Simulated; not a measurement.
# O4Bi2BrEr, PBE: a self-consistent calculation at fixed positions

Program: an electronic-structure code (development build), plane waves with its own PAW datasets. The cell is a known structure type with other elements put in, then strained and with its atoms displaced. It was generated, and needn't be a real material.

## Input

Lengths are in Å, energies in eV and positions fractional. Keys for the starting density, mixing and convergence are left out.

```yaml
crystal:
  lattice:
    - [3.984954, -0.052273, -0.009033]
    - [-0.052273, 3.922925, -0.017672]
    - [-0.022187, -0.043407, 9.62513]
  atoms:
    - { symbol: O, position: [0.990115, 0.472493, 0.136623] }
    - { symbol: O, position: [0.504081, 0.98486, 0.136178] }
    - { symbol: O, position: [0.981883, 0.476816, 0.859297] }
    - { symbol: O, position: [0.518736, 0.024277, 0.858183] }
    - { symbol: Bi, position: [0.486858, 0.51481, 0.261516] }
    - { symbol: Bi, position: [0.4962, 0.483643, 0.743548] }
    - { symbol: Br, position: [0.001922, 0.014298, 0.491283] }
    - { symbol: Er, position: [0.020563, 0.012269, 0.998703] }
kpoints:
  mp_grid: { grid: [5, 5, 2], shift: [0.5, 0.0, 0.0] }
magnetization:
  spin_polarized: false
scf:
  occupations: { method: fermi_dirac }
  lower_state_search: "off"
hamiltonian:
  pseudopotentials: { kind: paw }
  xc: pbe
basis:
  ecutwfc: 420
```

## Result

- Free energy: -41936.1792 eV per cell, -5242.0224 eV per atom (its zero depends on the PAW datasets)
- Energy extrapolated to zero smearing: -41935.8803 eV per cell
- Valence electrons: 83
- k-points at the start of the run: 26
- Spin: not polarised

Electrons near each atom are the smooth valence density's integral over a sphere (radii in Å: O 0.95, Bi 1.40, Br 1.40, Er 1.40). The spheres may overlap, only waves up to 11 Å⁻¹ are summed, and the values aren't ionic charges.

| Atom | Electrons |
|---|---|
| O 1 | 5.64 |
| O 2 | 5.64 |
| O 3 | 5.66 |
| O 4 | 5.67 |
| Bi 5 | 12.61 |
| Bi 6 | 12.71 |
| Br 7 | 6.03 |
| Er 8 | 20.00 |

Long-wave Fourier components of the smooth valence density, as its integral over the cell times exp(-iG·r), in electrons:

| h k l | d, Å | Re | Im |
|---|---|---|---|
| 0 0 1 | 9.625 | 27.9 | 0.06 |
| 0 0 2 | 4.812 | -2.75 | 1.42 |
| 1 0 0 | 3.984 | 1.25 | -1.63 |
| 0 1 0 | 3.922 | 1.44 | -3.69 |
| 1 0 -1 | 3.687 | 14.5 | -0.79 |
| 1 0 1 | 3.675 | 12.3 | -1.11 |
| 0 1 -1 | 3.643 | 10.8 | -2.00 |
| 0 1 1 | 3.620 | 16.0 | -2.21 |
| 0 0 3 | 3.208 | -1.54 | -1.07 |
| 1 0 -2 | 3.076 | 34.1 | -1.46 |
| 1 0 2 | 3.062 | 32.9 | -1.25 |
| 0 1 -2 | 3.054 | 32.4 | -0.98 |
| 0 1 2 | 3.027 | 33.9 | -0.96 |
| 1 -1 0 | 2.833 | 13.7 | 1.20 |

This state isn't known to be the ground state.
